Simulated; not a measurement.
# ReO6MgSr2, PBEsol: a self-consistent calculation at fixed positions

Program: an electronic-structure code (development build), plane waves with its own PAW datasets. The cell is strained, with displaced atoms. It was generated, and needn't be a real material.

## Input

Lengths are in Å, energies in eV and positions fractional. Keys for the starting density, mixing and convergence are left out.

```yaml
crystal:
  lattice:
    - [-0.016019, 5.538309, -0.005531]
    - [5.516944, -0.016019, 0.007962]
    - [2.744801, 2.765078, -3.930285]
  atoms:
    - { symbol: Re, position: [0.993674, 0.989044, 0.000741] }
    - { symbol: O, position: [0.252503, 0.248714, 0.003041] }
    - { symbol: O, position: [0.228226, 0.724123, 0.028632] }
    - { symbol: O, position: [0.76351, 0.767044, 0.985705] }
    - { symbol: O, position: [0.735437, 0.230293, 0.990187] }
    - { symbol: Mg, position: [0.512287, 0.481894, 0.988626] }
    - { symbol: O, position: [0.244295, 0.241199, 0.493913] }
    - { symbol: O, position: [0.76865, 0.775737, 0.463907] }
    - { symbol: Sr, position: [0.742984, 0.236859, 0.53123] }
    - { symbol: Sr, position: [0.289729, 0.755773, 0.468529] }
kpoints:
  mp_grid: { grid: [4, 4, 5], shift: [0.5, 0.0, 0.5] }
magnetization:
  spin_polarized: false
scf:
  occupations: { method: cold, width: 0.0137 }
  lower_state_search: "off"
hamiltonian:
  pseudopotentials: { kind: paw }
  xc: pbesol
basis:
  ecutwfc: 420
```

## Result

- Free energy: -23008.0867 eV per cell, -2300.8087 eV per atom (its zero depends on the PAW datasets)
- Energy extrapolated to zero smearing: -23008.0864 eV per cell
- Valence electrons: 81
- k-points at the start of the run: 40
- Spin: not polarised

Electrons near each atom are the smooth valence density's integral over a sphere (radii in Å: Re 1.40, O 0.95, Mg 1.40, Sr 1.40). The spheres may overlap, only waves up to 11 Å⁻¹ are summed, and the values aren't ionic charges.

| Atom | Electrons |
|---|---|
| Re 1 | 14.79 |
| O 2 | 5.71 |
| O 3 | 5.69 |
| O 4 | 5.79 |
| O 5 | 5.76 |
| Mg 6 | 10.43 |
| O 7 | 5.70 |
| O 8 | 5.79 |
| Sr 9 | 8.08 |
| Sr 10 | 8.08 |

Long-wave Fourier components of the smooth valence density, as its integral over the cell times exp(-iG·r), in electrons:

| h k l | d, Å | Re | Im |
|---|---|---|---|
| 1 0 1 | 4.532 | 0.90 | 0.46 |
| 1 0 0 | 4.524 | 2.13 | 1.13 |
| 0 1 0 | 4.522 | 5.07 | -0.42 |
| 0 1 1 | 4.510 | 5.59 | -0.71 |
| 0 0 1 | 3.932 | 16.4 | -1.09 |
| 1 -1 0 | 3.920 | 16.0 | 0.15 |
| 1 1 1 | 3.897 | 15.8 | 5.95 |
| 1 -1 1 | 2.781 | 14.2 | -2.33 |
| 1 -1 -1 | 2.771 | 13.5 | -2.54 |
| 2 0 1 | 2.769 | 13.9 | -2.17 |
| 1 1 0 | 2.769 | 13.8 | 4.23 |
| 1 1 2 | 2.767 | 13.6 | 1.28 |
| 0 2 1 | 2.758 | 13.8 | 2.26 |
| 1 0 2 | 2.371 | -1.70 | -0.56 |

This state isn't known to be the ground state.
